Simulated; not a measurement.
# SrPdSi3, a composed functional: a self-consistent calculation at fixed positions

Program: an electronic-structure code (development build), plane waves with its own PAW datasets. The cell is a known structure type with other elements put in, then strained and with its atoms displaced. It was generated, and needn't be a real material.

## Input

Lengths are in Å, energies in eV and positions fractional. Keys for the starting density, mixing and convergence are left out.

```yaml
crystal:
  lattice:
    - [-0.033441, 4.218172, 0.024692]
    - [4.195575, -0.033441, 0.022619]
    - [2.054552, 2.063421, -5.140404]
  atoms:
    - { symbol: Sr, position: [0.969113, 0.98306, 0.010412] }
    - { symbol: Pd, position: [0.654385, 0.619748, 0.712383] }
    - { symbol: Si, position: [0.724375, 0.23396, 0.475023] }
    - { symbol: Si, position: [0.20362, 0.747376, 0.510155] }
    - { symbol: Si, position: [0.412493, 0.38804, 0.197297] }
kpoints:
  mp_grid: { grid: [5, 5, 4], shift: [0.0, 0.0, 0.5] }
magnetization:
  spin_polarized: false
scf:
  occupations: { method: cold, width: 0.0839 }
  lower_state_search: "off"
hamiltonian:
  pseudopotentials: { kind: paw }
  xc: { exchange: { pbe: 0.57, rpbe: 0.43 }, correlation: lda }
basis:
  ecutwfc: 420
```

## Result

- Free energy: -12573.3016 eV per cell, -2514.6603 eV per atom (its zero depends on the PAW datasets)
- Energy extrapolated to zero smearing: -12573.3007 eV per cell
- Valence electrons: 40
- k-points at the start of the run: 50
- Spin: not polarised

Electrons near each atom are the smooth valence density's integral over a sphere (radii in Å: Sr 1.40, Pd 1.40, Si 1.40). The spheres may overlap, only waves up to 11 Å⁻¹ are summed, and the values aren't ionic charges.

| Atom | Electrons |
|---|---|
| Sr 1 | 8.16 |
| Pd 2 | 17.77 |
| Si 3 | 3.53 |
| Si 4 | 3.63 |
| Si 5 | 3.50 |

Long-wave Fourier components of the smooth valence density, as its integral over the cell times exp(-iG·r), in electrons:

| h k l | d, Å | Re | Im |
|---|---|---|---|
| 0 0 1 | 5.164 | -0.61 | 11.7 |
| 1 0 0 | 3.920 | -3.30 | 11.7 |
| 0 1 0 | 3.901 | -5.40 | 8.85 |
| 1 0 1 | 3.889 | -4.60 | -8.20 |
| 0 1 1 | 3.872 | -3.02 | -10.8 |
| 1 -1 0 | 2.998 | 14.9 | -2.71 |
| 1 1 1 | 2.951 | 14.9 | 1.30 |
| 1 0 -1 | 2.682 | 13.7 | 3.91 |
| 0 1 -1 | 2.675 | 13.2 | 5.75 |
| 1 0 2 | 2.652 | 13.2 | -4.11 |
| 0 1 2 | 2.647 | 14.5 | -2.16 |
| 1 -1 -1 | 2.594 | 0.85 | -7.84 |
| 1 -1 1 | 2.592 | 5.00 | 9.94 |
| 0 0 2 | 2.582 | -4.69 | -5.41 |

This state isn't known to be the ground state.
